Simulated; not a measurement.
# PrP2Ni2, a composed functional: a self-consistent calculation at fixed positions

Program: an electronic-structure code (development build), plane waves with its own PAW datasets. The cell is a known structure type with other elements put in, at an estimated volume. It was generated, and needn't be a real material.

## Input

Lengths are in Å, energies in eV and positions fractional. Keys for the starting density, mixing and convergence are left out.

```yaml
crystal:
  lattice:
    - [0.0, 3.982646, 0.0]
    - [3.982646, 0.0, 0.0]
    - [1.991323, 1.991323, -4.779276]
  atoms:
    - { symbol: Pr, position: [0.0, 0.0, 0.0] }
    - { symbol: P, position: [0.375, 0.375, 0.25] }
    - { symbol: P, position: [0.625, 0.625, 0.75] }
    - { symbol: Ni, position: [0.75, 0.25, 0.5] }
    - { symbol: Ni, position: [0.25, 0.75, 0.5] }
kpoints:
  mp_grid: { grid: [5, 5, 4], shift: [0.5, 0.5, 0.5] }
magnetization:
  spin_polarized: false
scf:
  occupations: { method: fermi_dirac }
  lower_state_search: standard
hamiltonian:
  pseudopotentials: { kind: paw }
  xc: { exchange: r2scan, correlation: pbe }
basis:
  ecutwfc: 500
```

## Result

- Free energy: -20159.6372 eV per cell, -4031.9274 eV per atom (its zero depends on the PAW datasets)
- Energy extrapolated to zero smearing: -20159.4951 eV per cell
- Valence electrons: 59
- k-points at the start of the run: 30
- Spin: not polarised

Electrons near each atom are the smooth valence density's integral over a sphere (radii in Å: Pr 1.40, P 1.39, Ni 1.38). The spheres may overlap, only waves up to 11 Å⁻¹ are summed, and the values aren't ionic charges.

| Atom | Electrons |
|---|---|
| Pr 1 | 10.48 |
| P 2 | 4.92 |
| P 3 | 4.92 |
| Ni 4 | 17.97 |
| Ni 5 | 17.97 |

Long-wave Fourier components of the smooth valence density, as its integral over the cell times exp(-iG·r), in electrons:

| h k l | d, Å | Re | Im |
|---|---|---|---|
| 0 0 1 | 4.779 | -23.0 | 0.00 |
| 0 1 0 | 3.676 | 3.58 | 0.00 |
| 0 1 1 | 3.676 | 3.58 | 0.00 |
| 1 0 0 | 3.676 | 3.58 | 0.00 |
| 1 0 1 | 3.676 | 3.58 | 0.00 |
| 1 1 1 | 2.816 | -18.5 | 0.00 |
| 1 -1 0 | 2.816 | -18.5 | 0.00 |
| 0 1 2 | 2.488 | 5.55 | 0.00 |
| 0 1 -1 | 2.488 | 5.55 | 0.00 |
| 1 0 2 | 2.488 | 5.55 | 0.00 |
| 1 0 -1 | 2.488 | 5.55 | 0.00 |
| 1 1 0 | 2.426 | 28.1 | 0.00 |
| 1 1 2 | 2.426 | 28.1 | 0.00 |
| 1 -1 1 | 2.426 | 28.1 | 0.00 |

This state isn't known to be the ground state.
